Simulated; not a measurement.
# ScNi2Ga, PBE0: a self-consistent calculation at fixed positions

Program: an electronic-structure code (development build), plane waves with its own PAW datasets. The cell is a known structure type with other elements put in, then strained and with its atoms displaced. It was generated, and needn't be a real material.

## Input

Lengths are in Å, energies in eV and positions fractional. Keys for the starting density, mixing and convergence are left out.

```yaml
crystal:
  lattice:
    - [-0.011533, 3.003535, 3.028337]
    - [2.965458, 0.035452, 2.981352]
    - [3.012178, 3.00327, -0.011268]
  atoms:
    - { symbol: Sc, position: [0.429578, 0.464653, 0.587047] }
    - { symbol: Ni, position: [0.220904, 0.232387, 0.285816], spin: 2.0 }
    - { symbol: Ni, position: [0.78919, 0.720642, 0.76359], spin: 2.0 }
    - { symbol: Ga, position: [0.032082, 0.992464, 0.987957] }
kpoints:
  mp_grid: { grid: [5, 5, 5], shift: [0, 0, 0] }
magnetization:
  spin_polarized: true
scf:
  occupations: { method: fermi_dirac, width: 0.0648 }
hamiltonian:
  pseudopotentials: { kind: paw }
  xc: pbe0
basis:
  ecutwfc: 420
```

## Result

- Free energy: -17596.8854 eV per cell, -4399.2213 eV per atom (its zero depends on the PAW datasets)
- Energy extrapolated to zero smearing: -17596.8842 eV per cell
- Valence electrons: 60
- k-points at the start of the run: 63
- Spin: collinear
- Total spin moment of the cell: about 1.1 μB

Electrons near each atom are the smooth valence density's integral over a sphere (radii in Å: Sc 1.40, Ni 1.38, Ga 1.40). The spheres may overlap, only waves up to 11 Å⁻¹ are summed, and the values aren't ionic charges. The spin moments are the program's own, from other spheres that don't overlap.

| Atom | Electrons | Spin moment, μB |
|---|---|---|
| Sc 1 | 9.99 | -0.06 |
| Ni 2 | 17.86 | 0.69 |
| Ni 3 | 17.95 | 0.61 |
| Ga 4 | 12.46 | 0.03 |

Long-wave Fourier components of the smooth valence density, as the integral over the cell of the density times exp(-iG·r), in electrons:

| h k l | d, Å | Re | Im |
|---|---|---|---|
| 1 0 0 | 3.483 | 9.46 | -5.23 |
| 0 0 1 | 3.482 | 1.73 | 4.79 |
| 1 1 1 | 3.465 | -0.40 | -1.50 |
| 0 1 0 | 3.411 | 1.84 | -1.23 |
| 1 1 0 | 3.010 | -12.8 | -0.61 |
| 0 1 1 | 2.994 | -12.1 | -0.70 |
| 1 0 1 | 2.985 | -11.2 | 3.24 |
| 1 0 -1 | 2.144 | 30.5 | 4.27 |
| 2 1 1 | 2.132 | 31.6 | -1.20 |
| 1 1 2 | 2.127 | 32.8 | -6.10 |
| 0 1 -1 | 2.107 | 31.2 | 9.33 |
| 1 2 1 | 2.102 | 32.9 | 3.56 |
| 1 -1 0 | 2.102 | 31.9 | -4.61 |
| 2 1 0 | 1.827 | -2.98 | -6.02 |

This state isn't known to be the ground state.
